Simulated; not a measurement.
# Sr2F2Ru2, a composed functional: a self-consistent calculation at fixed positions

Program: an electronic-structure code (development build), plane waves with its own PAW datasets. The cell is a known structure type with other elements put in, at an estimated volume. It was generated, and needn't be a real material.

## Input

Lengths are in Å, energies in eV and positions fractional. Keys for the starting density, mixing and convergence are left out.

```yaml
crystal:
  lattice:
    - [3.808857, 0.0, 0.0]
    - [0.0, 3.808857, 0.0]
    - [0.0, 0.0, 6.42324]
  atoms:
    - { symbol: Sr, position: [0.25, 0.25, 0.2015] }
    - { symbol: Sr, position: [0.75, 0.75, 0.7985] }
    - { symbol: F, position: [0.75, 0.25, 0.0] }
    - { symbol: F, position: [0.25, 0.75, 0.0] }
    - { symbol: Ru, position: [0.25, 0.25, 0.6429], spin: 2.0 }
    - { symbol: Ru, position: [0.75, 0.75, 0.3571], spin: 2.0 }
kpoints:
  mp_grid: { grid: [5, 5, 3], shift: [0, 0, 0] }
magnetization:
  spin_polarized: true
scf:
  occupations: { method: fermi_dirac, width: 0.0357 }
hamiltonian:
  pseudopotentials: { kind: paw }
  xc: { exchange: pbesol, correlation: pbesol, exx: { coeff: 0.439 } }
basis:
  ecutwfc: 420
```

## Result

- Free energy: -20351.7837 eV per cell, -3391.9639 eV per atom (its zero depends on the PAW datasets)
- Energy extrapolated to zero smearing: -20351.7837 eV per cell
- Valence electrons: 66
- k-points at the start of the run: 12
- Spin: collinear
- Total spin moment of the cell: about 4.0 μB

Electrons near each atom are the smooth valence density's integral over a sphere (radii in Å: Sr 1.40, F 0.96, Ru 1.40). The spheres may overlap, only waves up to 11 Å⁻¹ are summed, and the values aren't ionic charges. The spin moments are the program's own, from other spheres that don't overlap.

| Atom | Electrons | Spin moment, μB |
|---|---|---|
| Sr 1 | 8.40 | 0.01 |
| Sr 2 | 8.40 | 0.01 |
| F 3 | 6.85 | 0.03 |
| F 4 | 6.85 | 0.03 |
| Ru 5 | 15.01 | 1.75 |
| Ru 6 | 15.01 | 1.75 |

Long-wave Fourier components of the smooth valence density, as its integral over the cell times exp(-iG·r), in electrons:

| h k l | d, Å | Re | Im |
|---|---|---|---|
| 0 0 1 | 6.423 | 0.26 | 0.00 |
| 0 1 0 | 3.809 | -0.03 | 0.00 |
| 1 0 0 | 3.809 | 0.03 | 0.00 |
| 0 1 1 | 3.276 | 6.54 | 0.00 |
| 0 1 -1 | 3.276 | -6.48 | 0.00 |
| 1 0 1 | 3.276 | 6.48 | 0.00 |
| 1 0 -1 | 3.276 | -6.54 | 0.00 |
| 0 0 2 | 3.212 | -1.16 | 0.00 |
| 1 1 0 | 2.693 | -15.2 | 0.00 |
| 1 -1 0 | 2.693 | 15.3 | 0.00 |
| 1 1 1 | 2.484 | 17.6 | 0.00 |
| 1 1 -1 | 2.484 | 17.6 | 0.00 |
| 1 -1 1 | 2.484 | -17.5 | 0.00 |
| 1 -1 -1 | 2.484 | -17.6 | 0.00 |

This state isn't known to be the ground state.
